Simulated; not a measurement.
# Ba2Gd2Cu2Se6, a composed functional +U: a self-consistent calculation at fixed positions

Program: an electronic-structure code (development build), plane waves with its own PAW datasets. The cell is a slab in vacuum. It was generated, and needn't be a real material.

## Input

Lengths are in Å, energies in eV and positions fractional. Keys for the starting density, mixing and convergence are left out.

```yaml
crystal:
  lattice:
    - [10.241889, 0.0, 0.0]
    - [0.014126, -6.967202, 0.0]
    - [0.0, 0.0, 20.4736362]
  atoms:
    - { symbol: Ba, position: [0.755762, 0.597762, 0.51563374] }
    - { symbol: Ba, position: [0.244749, 0.474695, 0.41516807] }
    - { symbol: Gd, position: [0.002957, 0.12991, 0.55890615], spin: 7.0 }
    - { symbol: Gd, position: [0.494891, 0.1405, 0.56799335], spin: 7.0 }
    - { symbol: Cu, position: [0.755431, 0.123939, 0.46513149], spin: 1.0 }
    - { symbol: Cu, position: [0.253481, 0.004956, 0.48327511], spin: 1.0 }
    - { symbol: Se, position: [0.94291, 0.309821, 0.4427756] }
    - { symbol: Se, position: [0.437648, 0.814789, 0.49073233] }
    - { symbol: Se, position: [0.07709, 0.800689, 0.49100549] }
    - { symbol: Se, position: [0.547026, 0.313663, 0.44257974] }
    - { symbol: Se, position: [0.742897, 0.008339, 0.58483193] }
    - { symbol: Se, position: [0.256554, 0.256036, 0.55591711] }
kpoints:
  mp_grid: { grid: [2, 3, 1], shift: [0.0, 0.0, 0.0] }
magnetization:
  spin_polarized: true
scf:
  occupations: { method: fermi_dirac }
  lower_state_search: "off"
hamiltonian:
  pseudopotentials: { kind: paw }
  xc:
    exchange: { pbe: { weight: 1.0, kappa: 0.477, mu: 0.1278 } }
    correlation: { pbe: 1.0 }
  hubbard:
    projectors: all-electron-ortho-atomic
    sites: [{ species: Cu, l: d, u_eff: 4.75 }]
efield:
  axis: 3
  dipole_correction: true
basis:
  ecutwfc: 420
```

## Result

- Free energy: -75815.9393 eV per cell, -6317.9949 eV per atom (its zero depends on the PAW datasets)
- Energy extrapolated to zero smearing: -75815.9190 eV per cell
- Valence electrons: 190
- k-points at the start of the run: 4
- Spin: collinear
- Total spin moment of the cell: about 14.0 μB

Electrons near each atom are the smooth valence density's integral over a sphere (radii in Å: Ba 1.40, Gd 1.40, Cu 1.40, Se 1.40). The spheres may overlap, only waves up to 11 Å⁻¹ are summed, and the values aren't ionic charges. The spin moments are the program's own, from other spheres that don't overlap.

| Atom | Electrons | Spin moment, μB |
|---|---|---|
| Ba 1 | 7.34 | 0.00 |
| Ba 2 | 7.30 | 0.00 |
| Gd 3 | 15.77 | 6.88 |
| Gd 4 | 15.81 | 6.83 |
| Cu 5 | 18.42 | 0.00 |
| Cu 6 | 18.80 | 0.00 |
| Se 7 | 15.05 | -0.01 |
| Se 8 | 15.00 | -0.01 |
| Se 9 | 15.04 | -0.01 |
| Se 10 | 14.98 | -0.02 |
| Se 11 | 15.10 | -0.01 |
| Se 12 | 15.24 | -0.01 |

Long-wave Fourier components of the smooth valence density, as its integral over the cell times exp(-iG·r), in electrons:

| h k l | d, Å | Re | Im |
|---|---|---|---|
| 0 0 1 | 20.474 | -178 | 4.14 |
| 1 0 0 | 10.242 | -1.46 | -3.92 |
| 0 0 2 | 10.237 | 145 | -5.79 |
| 1 0 1 | 9.160 | -1.32 | 3.53 |
| 1 0 -1 | 9.160 | 3.28 | 6.38 |
| 1 0 2 | 7.240 | 2.49 | -5.52 |
| 1 0 -2 | 7.240 | -1.96 | -9.99 |
| 0 1 0 | 6.967 | 51.3 | -48.8 |
| 0 0 3 | 6.824 | -100 | 3.42 |
| 0 1 1 | 6.596 | -46.3 | 60.4 |
| 0 1 -1 | 6.596 | -51.2 | 26.4 |
| 1 1 0 | 5.766 | 11.4 | 3.86 |
| 0 1 2 | 5.760 | 37.5 | -56.7 |
| 0 1 -2 | 5.760 | 45.8 | -0.34 |

This state isn't known to be the ground state.
